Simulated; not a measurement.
# Tb2Ru2As2O2, r2SCAN: a self-consistent calculation at fixed positions

Program: an electronic-structure code (development build), plane waves with its own PAW datasets. The cell is strained, with displaced atoms. It was generated, and needn't be a real material.

## Input

Lengths are in Å, energies in eV and positions fractional. Keys for the starting density, mixing and convergence are left out.

```yaml
crystal:
  lattice:
    - [3.965519, 0.017471, -0.001917]
    - [0.017471, 3.965749, 0.046766]
    - [-0.003843, 0.093768, 8.022191]
  atoms:
    - { symbol: Tb, position: [0.251023, 0.271008, 0.133807] }
    - { symbol: Tb, position: [0.754993, 0.736217, 0.87059] }
    - { symbol: Ru, position: [0.755947, 0.229562, 0.492072] }
    - { symbol: Ru, position: [0.252851, 0.742907, 0.488506] }
    - { symbol: As, position: [0.245553, 0.241223, 0.664095] }
    - { symbol: As, position: [0.755672, 0.734713, 0.340975] }
    - { symbol: O, position: [0.744461, 0.221325, 0.997446] }
    - { symbol: O, position: [0.251344, 0.769585, 0.99224] }
kpoints:
  mp_grid: { grid: [5, 5, 3], shift: [0.0, 0.0, 0.0] }
magnetization:
  spin_polarized: false
scf:
  occupations: { method: gaussian, width: 0.1747 }
  lower_state_search: standard
hamiltonian:
  pseudopotentials: { kind: paw }
  xc: r2scan
basis:
  ecutwfc: 500
```

## Result

- Free energy: -42560.4582 eV per cell, -5320.0573 eV per atom (its zero depends on the PAW datasets)
- Energy extrapolated to zero smearing: -42560.4320 eV per cell
- Valence electrons: 112
- k-points at the start of the run: 38
- Spin: not polarised

Electrons near each atom are the smooth valence density's integral over a sphere (radii in Å: Tb 1.40, Ru 1.40, As 1.40, O 0.95). The spheres may overlap, only waves up to 11 Å⁻¹ are summed, and the values aren't ionic charges.

| Atom | Electrons |
|---|---|
| Tb 1 | 16.88 |
| Tb 2 | 16.96 |
| Ru 3 | 15.62 |
| Ru 4 | 15.62 |
| As 5 | 14.57 |
| As 6 | 14.92 |
| O 7 | 5.78 |
| O 8 | 5.78 |

Long-wave Fourier components of the smooth valence density, as its integral over the cell times exp(-iG·r), in electrons:

| h k l | d, Å | Re | Im |
|---|---|---|---|
| 0 0 1 | 8.021 | -9.26 | -1.52 |
| 0 0 2 | 4.010 | 21.4 | 4.01 |
| 1 0 0 | 3.965 | 1.10 | -0.02 |
| 0 1 0 | 3.965 | -0.92 | 0.16 |
| 0 1 1 | 3.588 | -1.12 | 1.91 |
| 1 0 -1 | 3.556 | -0.30 | -0.31 |
| 1 0 1 | 3.553 | -0.87 | 0.22 |
| 0 1 -1 | 3.522 | -1.02 | -1.90 |
| 0 1 2 | 2.853 | -37.7 | 0.51 |
| 1 0 -2 | 2.821 | 38.3 | 0.73 |
| 1 0 2 | 2.818 | -38.8 | 1.70 |
| 1 1 0 | 2.816 | -14.3 | 0.95 |
| 1 -1 0 | 2.792 | 14.2 | 0.78 |
| 0 1 -2 | 2.787 | 41.8 | 1.87 |

This state isn't known to be the ground state.
